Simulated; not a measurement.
# TlS2Cr, a composed functional: a self-consistent calculation at fixed positions

Program: an electronic-structure code (development build), plane waves with its own PAW datasets. The cell matches entry 1530653 of the Crystallography Open Database, at 1.038 times its volume per atom.

## Input

Lengths are in Å, energies in eV and positions fractional. Keys for the starting density, mixing and convergence are left out.

```yaml
crystal:
  lattice:
    - [1.79137166, 1.03424625, 7.39907382]
    - [-1.79137166, 1.03424625, 7.39907382]
    - [0.0, -2.06850263, 7.39907382]
  atoms:
    - { symbol: Tl, position: [0.1667, 0.1667, 0.1667], spin: 0.0 }
    - { symbol: S, position: [0.39, 0.39, 0.39], spin: 0.0 }
    - { symbol: Cr, position: [0.0, 0.0, 0.0], spin: 3.0 }
    - { symbol: S, position: [0.61, 0.61, 0.61], spin: 0.0 }
kpoints:
  mp_grid: { grid: [6, 6, 6], shift: [0, 0, 0] }
magnetization:
  spin_polarized: true
scf:
  occupations: { method: fermi_dirac, width: 0.0502 }
hamiltonian:
  pseudopotentials: { kind: paw }
  xc: { exchange: pbesol, correlation: pbesol, exx: { coeff: 0.313 } }
basis:
  ecutwfc: 420
```

## Result

- Free energy: -16493.4958 eV per cell, -4123.3739 eV per atom (its zero depends on the PAW datasets)
- Energy extrapolated to zero smearing: -16493.4958 eV per cell
- Valence electrons: 39
- k-points at the start of the run: 32
- Spin: collinear
- Total spin moment of the cell: about 3.0 μB

Electrons near each atom are the smooth valence density's integral over a sphere (radii in Å: Tl 1.40, S 1.32, Cr 1.40). The spheres may overlap, only waves up to 11 Å⁻¹ are summed, and the values aren't ionic charges. The spin moments are the program's own, from other spheres that don't overlap.

| Atom | Electrons | Spin moment, μB |
|---|---|---|
| Tl 1 | 11.16 | 0.00 |
| S 2 | 5.43 | -0.10 |
| Cr 3 | 13.33 | 2.89 |
| S 4 | 5.43 | -0.09 |

Long-wave Fourier components of the smooth valence density, as its integral over the cell times exp(-iG·r), in electrons:

| h k l | d, Å | Re | Im |
|---|---|---|---|
| 1 1 1 | 7.399 | 6.56 | 0.01 |
| 2 2 2 | 3.700 | 14.9 | -0.01 |
| 0 0 1 | 3.073 | 8.71 | -6.16 |
| 0 1 0 | 3.073 | 8.71 | -6.16 |
| 1 0 0 | 3.073 | 8.71 | -6.16 |
| 1 1 0 | 2.988 | 6.84 | -5.99 |
| 0 1 1 | 2.988 | 6.84 | -5.99 |
| 1 0 1 | 2.988 | 6.84 | -5.99 |
| 1 1 2 | 2.708 | 1.56 | 5.37 |
| 1 2 1 | 2.708 | 1.56 | 5.37 |
| 2 1 1 | 2.708 | 1.56 | 5.37 |
| 2 2 1 | 2.543 | 14.6 | 4.95 |
| 1 2 2 | 2.543 | 14.6 | 4.95 |
| 2 1 2 | 2.543 | 14.6 | 4.95 |

This state isn't known to be the ground state.
